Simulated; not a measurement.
# Ru2B2, PBE: a self-consistent calculation at fixed positions

Program: an electronic-structure code (development build), plane waves with its own PAW datasets. The cell is a known structure type with other elements put in, at an estimated volume. It was generated, and needn't be a real material.

## Input

Lengths are in Å, energies in eV and positions fractional. Keys for the starting density, mixing and convergence are left out.

```yaml
crystal:
  lattice:
    - [2.56715053, 0.0, 0.0]
    - [0.0, 5.13430106, 0.0]
    - [0.0, 0.0, 2.56715053]
  atoms:
    - { symbol: Ru, position: [0.0, 0.0, 0.0] }
    - { symbol: Ru, position: [0.0, 0.5, 0.0] }
    - { symbol: B, position: [0.5, 0.25, 0.5] }
    - { symbol: B, position: [0.5, 0.75, 0.5] }
kpoints:
  mp_grid: { grid: [7, 4, 7], shift: [0.5, 0.5, 0.5] }
magnetization:
  spin_polarized: false
scf:
  occupations: { method: fermi_dirac }
hamiltonian:
  pseudopotentials: { kind: paw }
  xc: pbe
basis:
  ecutwfc: 420
```

## Result

- Free energy: -12068.0085 eV per cell, -3017.0021 eV per atom (its zero depends on the PAW datasets)
- Energy extrapolated to zero smearing: -12067.9796 eV per cell
- Valence electrons: 38
- k-points at the start of the run: 20
- Spin: not polarised

Electrons near each atom are the smooth valence density's integral over a sphere (radii in Å: Ru 1.40, B 1.15). The spheres may overlap, only waves up to 11 Å⁻¹ are summed, and the values aren't ionic charges.

| Atom | Electrons |
|---|---|
| Ru 1 | 16.27 |
| Ru 2 | 16.27 |
| B 3 | 3.34 |
| B 4 | 3.34 |

Long-wave Fourier components of the smooth valence density, as its integral over the cell times exp(-iG·r), in electrons:

| h k l | d, Å | Re | Im |
|---|---|---|---|
| 0 0 1 | 2.567 | 14.4 | 0.00 |
| 0 2 0 | 2.567 | 14.4 | 0.00 |
| 1 0 0 | 2.567 | 14.4 | 0.00 |
| 0 2 1 | 1.815 | 10.2 | 0.00 |
| 0 2 -1 | 1.815 | 10.2 | 0.00 |
| 1 0 1 | 1.815 | 10.2 | 0.00 |
| 1 0 -1 | 1.815 | 10.2 | 0.00 |
| 1 2 0 | 1.815 | 10.2 | 0.00 |
| 1 -2 0 | 1.815 | 10.2 | 0.00 |
| 1 2 1 | 1.482 | 5.94 | 0.00 |
| 1 2 -1 | 1.482 | 5.94 | 0.00 |
| 1 -2 1 | 1.482 | 5.94 | 0.00 |
| 1 -2 -1 | 1.482 | 5.94 | 0.00 |
| 0 0 2 | 1.284 | 3.57 | 0.00 |

This state isn't known to be the ground state.
